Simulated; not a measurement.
# AsRh2, a composed functional: a self-consistent calculation at fixed positions

Program: an electronic-structure code (development build), plane waves with its own PAW datasets. The cell is a known structure type with other elements put in, at an estimated volume. It was generated, and needn't be a real material.

## Input

Lengths are in Å, energies in eV and positions fractional. Keys for the starting density, mixing and convergence are left out.

```yaml
crystal:
  lattice:
    - [0.0, 2.824978, 2.824978]
    - [2.824978, 0.0, 2.824978]
    - [2.824978, 2.824978, 0.0]
  atoms:
    - { symbol: As, position: [0.0, 0.0, 0.0] }
    - { symbol: Rh, position: [0.25, 0.25, 0.25] }
    - { symbol: Rh, position: [0.75, 0.75, 0.75] }
kpoints:
  mp_grid: { grid: [3, 3, 3], shift: [0, 0, 0] }
magnetization:
  spin_polarized: false
scf:
  occupations: { method: fermi_dirac }
hamiltonian:
  pseudopotentials: { kind: paw }
  xc: { exchange: pbe, correlation: pbe, exx: { coeff: 0.377 } }
basis:
  ecutwfc: 420
```

## Result

The hybrid ran on the mesh above. Its free energy and density were then corrected to a 6×6×6 mesh, by adding the change that a PBE run showed between the two meshes.

- Free energy: -17669.8938 eV per cell, -5889.9646 eV per atom (its zero depends on the PAW datasets)
- Valence electrons: 49
- k-points at the start of the run: 4
- Spin: not polarised

Electrons near each atom are the smooth valence density's integral over a sphere (radii in Å: As 1.40, Rh 1.40). The spheres may overlap, only waves up to 11 Å⁻¹ are summed, and the values aren't ionic charges.

| Atom | Electrons |
|---|---|
| As 1 | 14.75 |
| Rh 2 | 16.59 |
| Rh 3 | 16.59 |

Long-wave Fourier components of the smooth valence density, as its integral over the cell times exp(-iG·r), in electrons:

| h k l | d, Å | Re | Im |
|---|---|---|---|
| 0 0 1 | 3.262 | 10.5 | 0.00 |
| 0 1 0 | 3.262 | 10.5 | 0.00 |
| 1 0 0 | 3.262 | 10.5 | 0.00 |
| 1 1 1 | 3.262 | 10.5 | 0.00 |
| 0 1 1 | 2.825 | -10.8 | 0.00 |
| 1 0 1 | 2.825 | -10.8 | 0.00 |
| 1 1 0 | 2.825 | -10.8 | 0.00 |
| 0 1 -1 | 1.998 | 20.4 | 0.00 |
| 1 0 -1 | 1.998 | 20.4 | 0.00 |
| 1 1 2 | 1.998 | 20.4 | 0.00 |
| 1 2 1 | 1.998 | 20.4 | 0.00 |
| 1 -1 0 | 1.998 | 20.4 | 0.00 |
| 2 1 1 | 1.998 | 20.4 | 0.00 |
| 1 1 -1 | 1.704 | 5.91 | 0.00 |

This state isn't known to be the ground state.
